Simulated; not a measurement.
# Ba3Rh2Br2O5, PBE: a self-consistent calculation at fixed positions

Program: an electronic-structure code (development build), plane waves with its own PAW datasets. The cell is a known structure type with other elements put in, at an estimated volume. It was generated, and needn't be a real material.

## Input

Lengths are in Å, energies in eV and positions fractional. Keys for the starting density, mixing and convergence are left out.

```yaml
crystal:
  lattice:
    - [0.0, 4.165192, 0.0]
    - [4.165192, 0.0, 0.0]
    - [2.082596, 2.082596, -12.655934]
  atoms:
    - { symbol: Ba, position: [0.5, 0.5, 0.0] }
    - { symbol: Ba, position: [0.3448, 0.3448, 0.3104] }
    - { symbol: Ba, position: [0.6552, 0.6552, 0.6896] }
    - { symbol: Rh, position: [0.0794, 0.0794, 0.8412] }
    - { symbol: Rh, position: [0.9206, 0.9206, 0.1588] }
    - { symbol: Br, position: [0.2048, 0.2048, 0.5904] }
    - { symbol: Br, position: [0.7952, 0.7952, 0.4096] }
    - { symbol: O, position: [0.5896, 0.0896, 0.8208] }
    - { symbol: O, position: [0.0896, 0.5896, 0.8208] }
    - { symbol: O, position: [0.4104, 0.9104, 0.1792] }
    - { symbol: O, position: [0.9104, 0.4104, 0.1792] }
    - { symbol: O, position: [0.0, 0.0, 0.0] }
kpoints:
  mp_grid: { grid: [5, 5, 2], shift: [0.0, 0.0, 0.0] }
magnetization:
  spin_polarized: false
scf:
  occupations: { method: fermi_dirac }
  lower_state_search: "off"
hamiltonian:
  pseudopotentials: { kind: paw }
  xc: pbe
basis:
  ecutwfc: 420
```

## Result

- Free energy: -39065.8599 eV per cell, -3255.4883 eV per atom (its zero depends on the PAW datasets)
- Energy extrapolated to zero smearing: -39065.7313 eV per cell
- Valence electrons: 108
- k-points at the start of the run: 18
- Spin: not polarised

Electrons near each atom are the smooth valence density's integral over a sphere (radii in Å: Ba 1.40, Rh 1.40, Br 1.40, O 0.95). The spheres may overlap, only waves up to 11 Å⁻¹ are summed, and the values aren't ionic charges.

| Atom | Electrons |
|---|---|
| Ba 1 | 7.34 |
| Ba 2 | 7.44 |
| Ba 3 | 7.44 |
| Rh 4 | 16.29 |
| Rh 5 | 16.29 |
| Br 6 | 6.16 |
| Br 7 | 6.16 |
| O 8 | 5.61 |
| O 9 | 5.61 |
| O 10 | 5.61 |
| O 11 | 5.61 |
| O 12 | 5.62 |

Long-wave Fourier components of the smooth valence density, as its integral over the cell times exp(-iG·r), in electrons:

| h k l | d, Å | Re | Im |
|---|---|---|---|
| 0 0 1 | 12.656 | 25.1 | 0.00 |
| 0 0 2 | 6.328 | -19.7 | 0.00 |
| 0 0 3 | 4.219 | -24.3 | 0.00 |
| 0 1 0 | 4.110 | 18.9 | 0.00 |
| 0 1 1 | 4.110 | 18.9 | 0.00 |
| 1 0 0 | 4.110 | 18.9 | 0.00 |
| 1 0 1 | 4.110 | 18.9 | 0.00 |
| 0 1 2 | 3.735 | 5.47 | 0.00 |
| 0 1 -1 | 3.735 | 5.47 | 0.00 |
| 1 0 2 | 3.735 | 5.47 | 0.00 |
| 1 0 -1 | 3.735 | 5.47 | 0.00 |
| 0 1 3 | 3.216 | -11.7 | 0.00 |
| 0 1 -2 | 3.216 | -11.7 | 0.00 |
| 1 0 3 | 3.216 | -11.7 | 0.00 |

This state isn't known to be the ground state.
